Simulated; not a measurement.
# TlS, r2SCAN: a self-consistent calculation at fixed positions

Program: an electronic-structure code (development build), plane waves with its own PAW datasets. The cell is a known structure type with other elements put in, at an estimated volume. It was generated, and needn't be a real material.

## Input

Lengths are in Å, energies in eV and positions fractional. Keys for the starting density, mixing and convergence are left out.

```yaml
crystal:
  lattice:
    - [0.0, 2.782081, 2.782081]
    - [2.782081, 0.0, 2.782081]
    - [2.782081, 2.782081, 0.0]
  atoms:
    - { symbol: Tl, position: [0.0, 0.0, 0.0] }
    - { symbol: S, position: [0.5, 0.5, 0.5] }
kpoints:
  mp_grid: { grid: [6, 6, 6], shift: [0.0, 0.0, 0.0] }
magnetization:
  spin_polarized: false
scf:
  occupations: { method: fermi_dirac, width: 0.1119 }
  lower_state_search: "off"
hamiltonian:
  pseudopotentials: { kind: paw }
  xc: r2scan
basis:
  ecutwfc: 500
```

## Result

- Free energy: -12364.7976 eV per cell, -6182.3988 eV per atom (its zero depends on the PAW datasets)
- Energy extrapolated to zero smearing: -12364.7742 eV per cell
- Valence electrons: 19
- k-points at the start of the run: 16
- Spin: not polarised

Electrons near each atom are the smooth valence density's integral over a sphere (radii in Å: Tl 1.40, S 1.32). The spheres may overlap, only waves up to 11 Å⁻¹ are summed, and the values aren't ionic charges.

| Atom | Electrons |
|---|---|
| Tl 1 | 11.28 |
| S 2 | 5.32 |

Long-wave Fourier components of the smooth valence density, as its integral over the cell times exp(-iG·r), in electrons:

| h k l | d, Å | Re | Im |
|---|---|---|---|
| 0 0 1 | 3.212 | 4.47 | 0.00 |
| 0 1 0 | 3.212 | 4.47 | 0.00 |
| 1 0 0 | 3.212 | 4.47 | 0.00 |
| 1 1 1 | 3.212 | 4.47 | 0.00 |
| 0 1 1 | 2.782 | 8.67 | 0.00 |
| 1 0 1 | 2.782 | 8.67 | 0.00 |
| 1 1 0 | 2.782 | 8.67 | 0.00 |
| 0 1 -1 | 1.967 | 4.44 | 0.00 |
| 1 0 -1 | 1.967 | 4.44 | 0.00 |
| 1 1 2 | 1.967 | 4.44 | 0.00 |
| 1 2 1 | 1.967 | 4.44 | 0.00 |
| 1 -1 0 | 1.967 | 4.44 | 0.00 |
| 2 1 1 | 1.967 | 4.44 | 0.00 |
| 0 1 2 | 1.678 | 2.45 | 0.00 |

This state isn't known to be the ground state.
